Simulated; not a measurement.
# SbMn2Na3O6, PBE: a self-consistent calculation at fixed positions

Program: an electronic-structure code (development build), plane waves with its own PAW datasets. The cell matches entry 7700060 of the Crystallography Open Database, at 0.986 times its volume per atom.

## Input

Lengths are in Å, energies in eV and positions fractional. Keys for the starting density, mixing and convergence are left out.

```yaml
crystal:
  lattice:
    - [2.731577, 4.718965, 0.0]
    - [2.731577, -4.718965, 0.0]
    - [1.848865, 0.0, -5.373951]
  atoms:
    - { symbol: Sb, position: [0.0, 0.0, 0.0] }
    - { symbol: Mn, position: [0.6664, 0.3336, 0.0] }
    - { symbol: Mn, position: [0.3336, 0.6664, 0.0] }
    - { symbol: Na, position: [0.5, 0.5, 0.5] }
    - { symbol: Na, position: [0.8328, 0.1672, 0.5] }
    - { symbol: Na, position: [0.1672, 0.8328, 0.5] }
    - { symbol: O, position: [0.6316, 0.943, 0.2094] }
    - { symbol: O, position: [0.057, 0.3684, 0.7906] }
    - { symbol: O, position: [0.3684, 0.057, 0.7906] }
    - { symbol: O, position: [0.943, 0.6316, 0.2094] }
    - { symbol: O, position: [0.7579, 0.7579, 0.8039] }
    - { symbol: O, position: [0.2421, 0.2421, 0.1961] }
kpoints:
  mp_grid: { grid: [4, 4, 4], shift: [0.0, 0.0, 0.5] }
magnetization:
  spin_polarized: false
scf:
  occupations: { method: fermi_dirac }
  lower_state_search: "off"
hamiltonian:
  pseudopotentials: { kind: paw }
  xc: pbe
basis:
  ecutwfc: 420
```

## Result

- Free energy: -22145.7606 eV per cell, -1845.4800 eV per atom (its zero depends on the PAW datasets)
- Energy extrapolated to zero smearing: -22145.5830 eV per cell
- Valence electrons: 108
- k-points at the start of the run: 20
- Spin: not polarised

Electrons near each atom are the smooth valence density's integral over a sphere (radii in Å: Sb 1.40, Mn 1.40, Na 1.40, O 0.95). The spheres may overlap, only waves up to 11 Å⁻¹ are summed, and the values aren't ionic charges.

| Atom | Electrons |
|---|---|
| Sb 1 | 13.99 |
| Mn 2 | 14.40 |
| Mn 3 | 14.40 |
| Na 4 | 8.44 |
| Na 5 | 8.48 |
| Na 6 | 8.48 |
| O 7 | 5.69 |
| O 8 | 5.69 |
| O 9 | 5.69 |
| O 10 | 5.69 |
| O 11 | 5.70 |
| O 12 | 5.70 |

Long-wave Fourier components of the smooth valence density, as its integral over the cell times exp(-iG·r), in electrons:

| h k l | d, Å | Re | Im |
|---|---|---|---|
| 0 0 1 | 5.374 | 23.8 | 0.00 |
| 1 -1 0 | 4.719 | 1.48 | 0.00 |
| 0 1 0 | 4.532 | 2.02 | 0.00 |
| 1 0 0 | 4.532 | 2.02 | 0.00 |
| 0 1 1 | 4.086 | 0.64 | 0.00 |
| 1 0 1 | 4.086 | 0.64 | 0.00 |
| 1 -1 1 | 3.546 | 0.05 | 0.00 |
| 1 -1 -1 | 3.546 | 0.05 | 0.00 |
| 0 1 -1 | 3.061 | -1.87 | 0.00 |
| 1 0 -1 | 3.061 | -1.87 | 0.00 |
| 1 1 1 | 2.696 | 8.36 | 0.00 |
| 0 0 2 | 2.687 | 25.2 | 0.00 |
| 1 -2 0 | 2.687 | 4.95 | 0.00 |
| 2 -1 0 | 2.687 | 4.95 | 0.00 |

This state isn't known to be the ground state.
